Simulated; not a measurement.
# Cl8Ag2Au2, r2SCAN: a self-consistent calculation at fixed positions

Program: an electronic-structure code (development build), plane waves with its own PAW datasets. The cell matches entry 7209314 of the Crystallography Open Database, at 0.966 times its volume per atom.

## Input

Lengths are in Å, energies in eV and positions fractional. Keys for the starting density, mixing and convergence are left out.

```yaml
crystal:
  lattice:
    - [-10.03206494, 2.02687049, 5.44257973]
    - [3.03855613, -2.02687049, 5.44257973]
    - [10.03206494, 2.02687049, -5.44257973]
  atoms:
    - { symbol: Cl, position: [0.3042, 0.1299, 0.4509] }
    - { symbol: Cl, position: [0.821, 0.3701, 0.1743] }
    - { symbol: Cl, position: [0.6958, 0.8701, 0.5491] }
    - { symbol: Cl, position: [0.179, 0.6299, 0.8257] }
    - { symbol: Cl, position: [0.2339, 0.3246, 0.1451] }
    - { symbol: Cl, position: [0.3205, 0.1754, 0.9093] }
    - { symbol: Cl, position: [0.7661, 0.6754, 0.8549] }
    - { symbol: Cl, position: [0.6795, 0.8246, 0.0907] }
    - { symbol: Ag, position: [0.7415, 0.25, 0.4915] }
    - { symbol: Ag, position: [0.2585, 0.75, 0.5085] }
    - { symbol: Au, position: [0.0, 0.0, 0.0] }
    - { symbol: Au, position: [0.5, 0.5, 0.0] }
kpoints:
  mp_grid: { grid: [5, 3, 5], shift: [0.5, 0.5, 0.5] }
magnetization:
  spin_polarized: false
scf:
  occupations: { method: fermi_dirac, width: 0.0396 }
  lower_state_search: "off"
hamiltonian:
  pseudopotentials: { kind: paw }
  xc: r2scan
total_charge: 2
basis:
  ecutwfc: 500
```

## Result

- Free energy: -50218.5808 eV per cell, -4184.8817 eV per atom (its zero depends on the PAW datasets)
- Energy extrapolated to zero smearing: -50218.5422 eV per cell
- Valence electrons: 130
- k-points at the start of the run: 38
- Spin: not polarised

Electrons near each atom are the smooth valence density's integral over a sphere (radii in Å: Cl 1.28, Ag 1.40, Au 1.40). The spheres may overlap, only waves up to 11 Å⁻¹ are summed, and the values aren't ionic charges.

| Atom | Electrons |
|---|---|
| Cl 1 | 6.16 |
| Cl 2 | 6.16 |
| Cl 3 | 6.16 |
| Cl 4 | 6.16 |
| Cl 5 | 6.15 |
| Cl 6 | 6.15 |
| Cl 7 | 6.15 |
| Cl 8 | 6.15 |
| Ag 9 | 17.67 |
| Ag 10 | 17.67 |
| Au 11 | 18.06 |
| Au 12 | 18.06 |

Long-wave Fourier components of the smooth valence density, as its integral over the cell times exp(-iG·r), in electrons:

| h k l | d, Å | Re | Im |
|---|---|---|---|
| 2 0 -2 | 5.706 | 3.12 | 0.00 |
| 1 -1 -1 | 5.498 | 63.2 | 0.00 |
| 1 1 -1 | 5.443 | 2.38 | 0.00 |
| 0 0 1 | 3.804 | 7.03 | 0.00 |
| 1 -1 0 | 3.804 | 7.03 | 0.00 |
| 0 1 -1 | 3.799 | 3.52 | 0.00 |
| 1 0 0 | 3.799 | -3.52 | 0.00 |
| 1 0 -2 | 3.444 | -13.7 | 0.00 |
| 2 -1 -1 | 3.444 | 13.7 | 0.00 |
| 1 1 -2 | 3.434 | 44.9 | 0.00 |
| 2 0 -1 | 3.434 | 44.9 | 0.00 |
| 3 -1 -3 | 3.265 | -1.77 | 0.00 |
| 3 1 -3 | 3.230 | 32.7 | 0.00 |
| 0 2 0 | 3.116 | -11.3 | 0.00 |

This state isn't known to be the ground state.
